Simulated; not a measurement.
# O8Mg2Na4Si2, r2SCAN: a self-consistent calculation at fixed positions

Program: an electronic-structure code (development build), plane waves with its own PAW datasets. The cell is disordered. It was generated, and needn't be a real material.

## Input

Lengths are in Å, energies in eV and positions fractional. Keys for the starting density, mixing and convergence are left out.

```yaml
crystal:
  lattice:
    - [5.576691, -1.085812, 0.131248]
    - [0.225268, 6.058288, -0.695144]
    - [0.705907, 0.217104, 6.428295]
  atoms:
    - { symbol: O, position: [0.247778, 0.745012, 0.776969] }
    - { symbol: O, position: [0.531587, 0.826576, 0.511446] }
    - { symbol: O, position: [0.098656, 0.892284, 0.118154] }
    - { symbol: O, position: [0.612283, 0.557305, 0.633891] }
    - { symbol: Mg, position: [0.352785, 0.681092, 0.213425] }
    - { symbol: Mg, position: [0.958236, 0.423838, 0.638166] }
    - { symbol: O, position: [0.427643, 0.571686, 0.873932] }
    - { symbol: O, position: [0.339036, 0.569459, 0.538429] }
    - { symbol: O, position: [0.956908, 0.728545, 0.917082] }
    - { symbol: O, position: [0.198382, 0.349363, 0.344701] }
    - { symbol: Na, position: [0.380167, 0.160919, 0.921326] }
    - { symbol: Na, position: [0.548235, 0.21181, 0.432112] }
    - { symbol: Na, position: [0.047, 0.942534, 0.495222] }
    - { symbol: Na, position: [0.937, 0.381843, 0.083972] }
    - { symbol: Si, position: [0.748042, 0.938885, 0.139569] }
    - { symbol: Si, position: [0.674092, 0.857021, 0.793266] }
kpoints:
  mp_grid: { grid: [3, 3, 3], shift: [0.0, 0.0, 0.0] }
magnetization:
  spin_polarized: false
scf:
  occupations: { method: fermi_dirac }
  lower_state_search: "off"
hamiltonian:
  pseudopotentials: { kind: paw }
  xc: r2scan
basis:
  ecutwfc: 500
```

## Result

- Free energy: -15612.7194 eV per cell, -975.7950 eV per atom (its zero depends on the PAW datasets)
- Energy extrapolated to zero smearing: -15612.6043 eV per cell
- Valence electrons: 112
- k-points at the start of the run: 14
- Spin: not polarised

Electrons near each atom are the smooth valence density's integral over a sphere (radii in Å: O 0.95, Mg 1.40, Na 1.40, Si 1.40). The spheres may overlap, only waves up to 11 Å⁻¹ are summed, and the values aren't ionic charges.

| Atom | Electrons |
|---|---|
| O 1 | 5.44 |
| O 2 | 5.54 |
| O 3 | 5.57 |
| O 4 | 5.56 |
| Mg 5 | 9.04 |
| Mg 6 | 8.87 |
| O 7 | 5.53 |
| O 8 | 5.49 |
| O 9 | 5.52 |
| O 10 | 5.53 |
| Na 11 | 8.29 |
| Na 12 | 8.41 |
| Na 13 | 8.34 |
| Na 14 | 8.36 |
| Si 15 | 3.36 |
| Si 16 | 3.48 |

Long-wave Fourier components of the smooth valence density, as the integral over the cell of the density times exp(-iG·r), in electrons:

| h k l | d, Å | Re | Im |
|---|---|---|---|
| 0 0 1 | 6.410 | -6.44 | 4.36 |
| 0 1 0 | 6.017 | -11.7 | 11.6 |
| 1 0 0 | 5.577 | -2.42 | -16.8 |
| 0 1 -1 | 4.519 | 8.31 | 10.4 |
| 1 0 1 | 4.466 | 2.54 | -5.04 |
| 1 -1 0 | 4.431 | -6.42 | 3.88 |
| 0 1 1 | 4.266 | -4.46 | -4.52 |
| 1 0 -1 | 3.989 | 12.5 | -0.34 |
| 1 -1 1 | 3.895 | 3.31 | -6.70 |
| 1 1 0 | 3.818 | 8.57 | -0.86 |
| 1 -1 -1 | 3.438 | -10.0 | -8.71 |
| 1 1 1 | 3.341 | -1.64 | -3.94 |
| 1 1 -1 | 3.223 | -8.18 | 3.97 |
| 0 0 2 | 3.205 | 14.3 | -3.14 |

This state isn't known to be the ground state.
